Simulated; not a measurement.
# C4B4Nd2, r2SCAN +U: a self-consistent calculation at fixed positions

Program: an electronic-structure code (development build), plane waves with its own PAW datasets. The cell is strained, with displaced atoms. It was generated, and needn't be a real material.

## Input

Lengths are in Å, energies in eV and positions fractional. Keys for the starting density, mixing and convergence are left out.

```yaml
crystal:
  lattice:
    - [5.34281, 0.003576, -0.004229]
    - [0.003576, 5.331257, -0.002163]
    - [-0.00296, -0.001513, 3.73168]
  atoms:
    - { symbol: C, position: [0.165545, 0.649534, 0.50638] }
    - { symbol: C, position: [0.336056, 0.15351, 0.488655] }
    - { symbol: C, position: [0.852782, 0.327969, 0.494868] }
    - { symbol: C, position: [0.6693, 0.837304, 0.477612] }
    - { symbol: B, position: [0.365845, 0.853164, 0.498864] }
    - { symbol: B, position: [0.140487, 0.357181, 0.512887] }
    - { symbol: B, position: [0.64825, 0.153814, 0.496382] }
    - { symbol: B, position: [0.872172, 0.642042, 0.499064] }
    - { symbol: Nd, position: [0.002406, 0.007302, 0.016079], spin: 3.0 }
    - { symbol: Nd, position: [0.494266, 0.497188, 0.999303], spin: -3.0 }
kpoints:
  mp_grid: { grid: [4, 4, 5], shift: [0.5, 0.0, 0.0] }
magnetization:
  spin_polarized: true
scf:
  occupations: { method: fermi_dirac }
hamiltonian:
  pseudopotentials: { kind: paw }
  xc: r2scan
  hubbard:
    projectors: all-electron-ortho-atomic
    sites: [{ species: Nd, l: f, u_eff: 2.74 }]
basis:
  ecutwfc: 500
```

## Result

- Free energy: -16327.5655 eV per cell, -1632.7565 eV per atom (its zero depends on the PAW datasets)
- Energy extrapolated to zero smearing: -16327.5348 eV per cell
- Valence electrons: 56
- k-points at the start of the run: 40
- Spin: collinear
- Total spin moment of the cell: about 0.0 μB

Electrons near each atom are the smooth valence density's integral over a sphere (radii in Å: C 1.06, B 1.15, Nd 1.40). The spheres may overlap, only waves up to 11 Å⁻¹ are summed, and the values aren't ionic charges. The spin moments are the program's own, from other spheres that don't overlap.

| Atom | Electrons | Spin moment, μB |
|---|---|---|
| C 1 | 4.41 | 0.00 |
| C 2 | 4.31 | 0.00 |
| C 3 | 4.45 | 0.00 |
| C 4 | 4.28 | 0.00 |
| B 5 | 3.77 | 0.00 |
| B 6 | 4.05 | 0.00 |
| B 7 | 3.80 | 0.00 |
| B 8 | 3.80 | 0.00 |
| Nd 9 | 11.62 | 2.99 |
| Nd 10 | 11.59 | -3.01 |

Long-wave Fourier components of the smooth valence density, as its integral over the cell times exp(-iG·r), in electrons:

| h k l | d, Å | Re | Im |
|---|---|---|---|
| 1 0 0 | 5.343 | 0.54 | -0.70 |
| 0 1 0 | 5.331 | -0.07 | -0.90 |
| 1 1 0 | 3.776 | 10.5 | -0.03 |
| 1 -1 0 | 3.771 | 10.5 | 1.14 |
| 0 0 1 | 3.732 | -2.34 | -1.33 |
| 1 0 -1 | 3.062 | -0.85 | 0.12 |
| 0 1 -1 | 3.058 | 0.00 | 0.89 |
| 1 0 1 | 3.057 | -0.02 | -0.56 |
| 0 1 1 | 3.056 | 0.10 | -1.36 |
| 2 0 0 | 2.671 | 6.33 | 0.56 |
| 0 2 0 | 2.666 | 6.02 | -0.65 |
| 1 1 -1 | 2.657 | 15.2 | 0.13 |
| 1 -1 -1 | 2.653 | 15.1 | 0.47 |
| 1 1 1 | 2.652 | 14.9 | -0.23 |

This state isn't known to be the ground state. An open f shell has many self-consistent states, and a run often ends in a higher one.
